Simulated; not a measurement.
# Sn2As2, r2SCAN: a self-consistent calculation at fixed positions

Program: an electronic-structure code (development build), plane waves with its own PAW datasets. The cell is strained, with displaced atoms. It was generated, and needn't be a real material.

## Input

Lengths are in Å, energies in eV and positions fractional. Keys for the starting density, mixing and convergence are left out.

```yaml
crystal:
  lattice:
    - [-2.919292, -0.009181, 2.919055]
    - [2.876489, 0.006103, 2.876252]
    - [0.015284, 5.784058, -0.003078]
  atoms:
    - { symbol: Sn, position: [0.97519, 0.964454, 0.971419] }
    - { symbol: Sn, position: [0.44824, 0.495747, 0.506099] }
    - { symbol: As, position: [0.013423, 0.950762, 0.520032] }
    - { symbol: As, position: [0.496084, 0.511845, 0.964388] }
kpoints:
  mp_grid: { grid: [4, 5, 3], shift: [0.5, 0.0, 0.0] }
magnetization:
  spin_polarized: false
scf:
  occupations: { method: fermi_dirac }
  lower_state_search: "off"
hamiltonian:
  pseudopotentials: { kind: paw }
  xc: r2scan
basis:
  ecutwfc: 500
```

## Result

- Free energy: -21806.2403 eV per cell, -5451.5601 eV per atom (its zero depends on the PAW datasets)
- Energy extrapolated to zero smearing: -21806.2107 eV per cell
- Valence electrons: 58
- k-points at the start of the run: 30
- Spin: not polarised

Electrons near each atom are the smooth valence density's integral over a sphere (radii in Å: Sn 1.40, As 1.40). The spheres may overlap, only waves up to 11 Å⁻¹ are summed, and the values aren't ionic charges.

| Atom | Electrons |
|---|---|
| Sn 1 | 12.19 |
| Sn 2 | 12.21 |
| As 3 | 14.13 |
| As 4 | 14.08 |

Long-wave Fourier components of the smooth valence density, as its integral over the cell times exp(-iG·r), in electrons:

| h k l | d, Å | Re | Im |
|---|---|---|---|
| 0 0 1 | 5.784 | -0.41 | 7.13 |
| 1 0 0 | 4.128 | 0.37 | -2.96 |
| 0 1 0 | 4.068 | -0.77 | 6.44 |
| 1 0 -1 | 3.367 | -4.21 | 4.63 |
| 1 0 1 | 3.353 | -4.11 | 5.02 |
| 0 1 1 | 3.332 | -4.28 | -0.21 |
| 0 1 -1 | 3.323 | -2.36 | -0.41 |
| 1 -1 0 | 2.898 | 34.3 | -1.04 |
| 1 1 0 | 2.897 | 34.1 | 7.32 |
| 0 0 2 | 2.892 | 33.5 | 3.96 |
| 1 -1 -1 | 2.596 | 0.43 | -2.83 |
| 1 1 -1 | 2.592 | 0.59 | -6.91 |
| 1 1 1 | 2.590 | -0.85 | 2.27 |
| 1 -1 1 | 2.585 | 0.92 | 6.38 |

This state isn't known to be the ground state.
